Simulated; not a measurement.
# HgSe, r2SCAN50: a self-consistent calculation at fixed positions

Program: an electronic-structure code (development build), plane waves with its own PAW datasets. The cell is a known structure type with other elements put in, at an estimated volume. It was generated, and needn't be a real material.

## Input

Lengths are in Å, energies in eV and positions fractional. Keys for the starting density, mixing and convergence are left out.

```yaml
crystal:
  lattice:
    - [0.0, 3.096848, 3.096848]
    - [3.096848, 0.0, 3.096848]
    - [3.096848, 3.096848, 0.0]
  atoms:
    - { symbol: Hg, position: [0.0, 0.0, 0.0] }
    - { symbol: Se, position: [0.25, 0.25, 0.25] }
kpoints:
  mp_grid: { grid: [3, 3, 3], shift: [0, 0, 0] }
magnetization:
  spin_polarized: false
scf:
  occupations: { method: gaussian, width: 0.0392 }
hamiltonian:
  pseudopotentials: { kind: paw }
  xc: r2scan50
basis:
  ecutwfc: 500
```

## Result

The hybrid ran on the mesh above. Its free energy and density were then corrected to a 5×5×5 mesh, by adding the change that an r2SCAN run showed between the two meshes.

- Free energy: -19299.8502 eV per cell, -9649.9251 eV per atom (its zero depends on the PAW datasets)
- Valence electrons: 36
- k-points at the start of the run: 4
- Spin: not polarised

Electrons near each atom are the smooth valence density's integral over a sphere (radii in Å: Hg 1.40, Se 1.40). The spheres may overlap, only waves up to 11 Å⁻¹ are summed, and the values aren't ionic charges.

| Atom | Electrons |
|---|---|
| Hg 1 | 18.48 |
| Se 2 | 15.08 |

Long-wave Fourier components of the smooth valence density, as its integral over the cell times exp(-iG·r), in electrons:

| h k l | d, Å | Re | Im |
|---|---|---|---|
| 0 1 0 | 3.576 | 14.1 | -12.1 |
| 1 0 0 | 3.576 | 14.1 | -12.1 |
| 1 1 1 | 3.576 | 14.1 | 12.1 |
| 0 0 1 | 3.576 | 14.1 | -12.1 |
| 0 1 1 | 3.097 | 1.73 | 0.00 |
| 1 0 1 | 3.097 | 1.73 | 0.00 |
| 1 1 0 | 3.097 | 1.73 | 0.00 |
| 1 1 2 | 2.190 | 17.4 | 0.00 |
| 1 -1 0 | 2.190 | 17.4 | 0.00 |
| 0 1 -1 | 2.190 | 17.4 | 0.00 |
| 1 0 -1 | 2.190 | 17.4 | 0.00 |
| 1 2 1 | 2.190 | 17.4 | 0.00 |
| 2 1 1 | 2.190 | 17.4 | 0.00 |
| 0 2 1 | 1.867 | 6.95 | 7.19 |

This state isn't known to be the ground state.
